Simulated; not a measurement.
# La4S8H4, PBEsol: a self-consistent calculation at fixed positions

Program: an electronic-structure code (development build), plane waves with its own PAW datasets. The cell is a slab in vacuum. It was generated, and needn't be a real material.

## Input

Lengths are in Å, energies in eV and positions fractional. Keys for the starting density, mixing and convergence are left out.

```yaml
crystal:
  lattice:
    - [7.040456, 0.0, 0.0]
    - [0.074069, -7.4046, 0.0]
    - [0.0, 0.0, 23.59017389]
  atoms:
    - { symbol: La, position: [0.06481, 0.042257, 0.50424843] }
    - { symbol: La, position: [0.115635, 0.558493, 0.60434241] }
    - { symbol: La, position: [0.626533, 0.944975, 0.60357325] }
    - { symbol: La, position: [0.589747, 0.450785, 0.50496115] }
    - { symbol: S, position: [0.681345, 0.62818, 0.39565759] }
    - { symbol: S, position: [0.7393, 0.11103, 0.44106489] }
    - { symbol: S, position: [0.231524, 0.397856, 0.44289703] }
    - { symbol: S, position: [0.222217, 0.884885, 0.40990686] }
    - { symbol: H, position: [0.4496, 0.167062, 0.40166136] }
    - { symbol: H, position: [0.992066, 0.649655, 0.4416403] }
    - { symbol: H, position: [0.513182, 0.81775, 0.44206038] }
    - { symbol: H, position: [0.927981, 0.351598, 0.39908566] }
    - { symbol: S, position: [0.358562, 0.184313, 0.57574031] }
    - { symbol: S, position: [0.897891, 0.74194, 0.53493867] }
    - { symbol: S, position: [0.363113, 0.76161, 0.53563569] }
    - { symbol: S, position: [0.866582, 0.26973, 0.56914309] }
kpoints:
  mp_grid: { grid: [3, 3, 1], shift: [0.5, 0.5, 0.0] }
magnetization:
  spin_polarized: false
scf:
  occupations: { method: fermi_dirac }
hamiltonian:
  pseudopotentials: { kind: paw }
  xc: pbesol
basis:
  ecutwfc: 420
```

## Result

- Free energy: -31792.6494 eV per cell, -1987.0406 eV per atom (its zero depends on the PAW datasets)
- Energy extrapolated to zero smearing: -31792.5441 eV per cell
- Valence electrons: 96
- k-points at the start of the run: 5
- Spin: not polarised

Electrons near each atom are the smooth valence density's integral over a sphere (radii in Å: La 1.40, S 1.32, H 0.66). The spheres may overlap, only waves up to 11 Å⁻¹ are summed, and the values aren't ionic charges.

| Atom | Electrons |
|---|---|
| La 1 | 8.33 |
| La 2 | 8.20 |
| La 3 | 8.20 |
| La 4 | 8.15 |
| S 5 | 4.92 |
| S 6 | 5.06 |
| S 7 | 5.00 |
| S 8 | 5.00 |
| H 9 | 0.37 |
| H 10 | 0.38 |
| H 11 | 0.41 |
| H 12 | 0.36 |
| S 13 | 5.32 |
| S 14 | 5.42 |
| S 15 | 5.31 |
| S 16 | 5.39 |

Long-wave Fourier components of the smooth valence density, as its integral over the cell times exp(-iG·r), in electrons:

| h k l | d, Å | Re | Im |
|---|---|---|---|
| 0 0 1 | 23.590 | -85.2 | 8.26 |
| 0 0 2 | 11.795 | 57.5 | -13.0 |
| 0 0 3 | 7.863 | -24.7 | 12.8 |
| 0 1 0 | 7.405 | 1.74 | 2.26 |
| 0 1 1 | 7.065 | -1.42 | -0.11 |
| 0 1 -1 | 7.065 | -1.98 | -1.99 |
| 1 0 0 | 7.040 | 0.99 | 0.41 |
| 1 0 1 | 6.746 | -0.77 | 0.90 |
| 1 0 -1 | 6.746 | -1.62 | -1.32 |
| 0 1 2 | 6.271 | 1.28 | -3.09 |
| 0 1 -2 | 6.271 | 1.73 | -0.28 |
| 1 0 2 | 6.045 | 1.25 | -1.88 |
| 1 0 -2 | 6.045 | 2.09 | 1.51 |
| 0 0 4 | 5.897 | -1.59 | -9.12 |

This state isn't known to be the ground state.
